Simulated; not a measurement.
# Cu2O4Na2, r2SCAN +U: a self-consistent calculation at fixed positions

Program: an electronic-structure code (development build), plane waves with its own PAW datasets. The cell is a known structure type with other elements put in, at an estimated volume. It was generated, and needn't be a real material.

## Input

Lengths are in Å, energies in eV and positions fractional. Keys for the starting density, mixing and convergence are left out.

```yaml
crystal:
  lattice:
    - [2.88918947, 0.0, 0.0]
    - [-1.44459473, 2.50211649, 0.0]
    - [0.0, 0.0, 11.38761129]
  atoms:
    - { symbol: Cu, position: [0.6667, 0.3333, 0.25] }
    - { symbol: Cu, position: [0.3334, 0.6667, 0.75] }
    - { symbol: O, position: [0.3333, 0.6667, 0.1418] }
    - { symbol: O, position: [0.6666, 0.3333, 0.6418] }
    - { symbol: O, position: [0.3333, 0.6667, 0.3582] }
    - { symbol: O, position: [0.6667, 0.3334, 0.8582] }
    - { symbol: Na, position: [0.0, 0.0, 0.0] }
    - { symbol: Na, position: [0.0, 0.0, 0.5] }
kpoints:
  mp_grid: { grid: [7, 7, 2], shift: [0.0, 0.0, 0.5] }
magnetization:
  spin_polarized: true
scf:
  occupations: { method: fermi_dirac }
hamiltonian:
  pseudopotentials: { kind: paw }
  xc: r2scan
  hubbard:
    projectors: all-electron-ortho-atomic
    sites: [{ species: Cu, l: d, u_eff: 6.39 }]
basis:
  ecutwfc: 500
```

## Result

- Free energy: -18507.0130 eV per cell, -2313.3766 eV per atom (its zero depends on the PAW datasets)
- Energy extrapolated to zero smearing: -18506.9838 eV per cell
- Valence electrons: 80
- k-points at the start of the run: 49
- Spin: collinear
- Total spin moment of the cell: about 4.0 μB

Electrons near each atom are the smooth valence density's integral over a sphere (radii in Å: Cu 1.40, O 0.95, Na 1.40). The spheres may overlap, only waves up to 11 Å⁻¹ are summed, and the values aren't ionic charges. The spin moments are the program's own, from other spheres that don't overlap.

| Atom | Electrons | Spin moment, μB |
|---|---|---|
| Cu 1 | 18.85 | 0.71 |
| Cu 2 | 18.85 | 0.71 |
| O 3 | 5.58 | 0.63 |
| O 4 | 5.58 | 0.63 |
| O 5 | 5.58 | 0.63 |
| O 6 | 5.58 | 0.63 |
| Na 7 | 8.58 | 0.01 |
| Na 8 | 8.58 | 0.01 |

Long-wave Fourier components of the smooth valence density, as the integral over the cell of the density times exp(-iG·r), in electrons:

| h k l | d, Å | Re | Im |
|---|---|---|---|
| 0 0 2 | 5.694 | -23.3 | 0.00 |
| 0 0 4 | 2.847 | 25.4 | 0.00 |
| 0 1 0 | 2.502 | -8.63 | 0.00 |
| 1 0 0 | 2.502 | -8.63 | 0.00 |
| 1 -1 0 | 2.502 | -8.64 | 0.00 |
| 0 1 1 | 2.444 | -12.4 | 0.00 |
| 0 1 -1 | 2.444 | 12.4 | 0.00 |
| 1 0 1 | 2.444 | 12.4 | -0.01 |
| 1 0 -1 | 2.444 | -12.4 | 0.01 |
| 1 -1 1 | 2.444 | -12.4 | 0.01 |
| 1 -1 -1 | 2.444 | 12.4 | -0.01 |
| 0 1 2 | 2.291 | 25.7 | 0.00 |
| 0 1 -2 | 2.291 | 25.7 | 0.00 |
| 1 0 2 | 2.291 | 25.7 | 0.00 |

This state isn't known to be the ground state.
